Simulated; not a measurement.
# W2Cd2Br2Se4, r2SCAN: a self-consistent calculation at fixed positions

Program: an electronic-structure code (development build), plane waves with its own PAW datasets. The cell is a known structure type with other elements put in, at an estimated volume. It was generated, and needn't be a real material.

## Input

Lengths are in Å, energies in eV and positions fractional. Keys for the starting density, mixing and convergence are left out.

```yaml
crystal:
  lattice:
    - [0.0, 3.964478, 0.0]
    - [6.524093, -1.982239, 0.0]
    - [0.188744, 0.0, -9.741452]
  atoms:
    - { symbol: W, position: [0.28673, 0.57346, 0.31185] }
    - { symbol: W, position: [0.71327, 0.42654, 0.68815] }
    - { symbol: Cd, position: [0.0, 0.0, 0.0] }
    - { symbol: Cd, position: [0.0, 0.0, 0.5] }
    - { symbol: Br, position: [0.36487, 0.72974, 0.92411] }
    - { symbol: Br, position: [0.63513, 0.27026, 0.07589] }
    - { symbol: Se, position: [0.35424, 0.70848, 0.54971] }
    - { symbol: Se, position: [0.64576, 0.29152, 0.45029] }
    - { symbol: Se, position: [0.91539, 0.83078, 0.25877] }
    - { symbol: Se, position: [0.08461, 0.16922, 0.74123] }
kpoints:
  mp_grid: { grid: [5, 3, 2], shift: [0.5, 0.5, 0.0] }
magnetization:
  spin_polarized: false
scf:
  occupations: { method: fermi_dirac, width: 0.038 }
  lower_state_search: "off"
hamiltonian:
  pseudopotentials: { kind: paw }
  xc: r2scan
basis:
  ecutwfc: 500
```

## Result

- Free energy: -64827.9918 eV per cell, -6482.7992 eV per atom (its zero depends on the PAW datasets)
- Energy extrapolated to zero smearing: -64827.9617 eV per cell
- Valence electrons: 146
- k-points at the start of the run: 16
- Spin: not polarised

Electrons near each atom are the smooth valence density's integral over a sphere (radii in Å: W 1.40, Cd 1.40, Br 1.40, Se 1.40). The spheres may overlap, only waves up to 11 Å⁻¹ are summed, and the values aren't ionic charges.

| Atom | Electrons |
|---|---|
| W 1 | 12.06 |
| W 2 | 12.06 |
| Cd 3 | 18.62 |
| Cd 4 | 18.78 |
| Br 5 | 6.07 |
| Br 6 | 6.07 |
| Se 7 | 15.08 |
| Se 8 | 15.08 |
| Se 9 | 15.10 |
| Se 10 | 15.10 |

Long-wave Fourier components of the smooth valence density, as its integral over the cell times exp(-iG·r), in electrons:

| h k l | d, Å | Re | Im |
|---|---|---|---|
| 0 0 1 | 9.742 | -29.3 | 0.00 |
| 0 1 0 | 6.523 | 20.0 | 0.00 |
| 0 1 1 | 5.469 | 33.0 | 0.00 |
| 0 1 -1 | 5.372 | -8.03 | 0.00 |
| 0 0 2 | 4.871 | 19.5 | 0.00 |
| 0 1 2 | 3.939 | 23.7 | 0.00 |
| 0 1 -2 | 3.867 | 25.2 | 0.00 |
| 1 0 0 | 3.793 | 27.2 | 0.00 |
| 1 -1 0 | 3.793 | 27.2 | 0.00 |
| 1 0 1 | 3.541 | 15.0 | 0.00 |
| 1 -1 -1 | 3.541 | 15.0 | 0.00 |
| 1 0 -1 | 3.528 | 4.65 | 0.00 |
| 1 -1 1 | 3.528 | 4.65 | 0.00 |
| 0 2 0 | 3.261 | -0.87 | 0.00 |

This state isn't known to be the ground state.
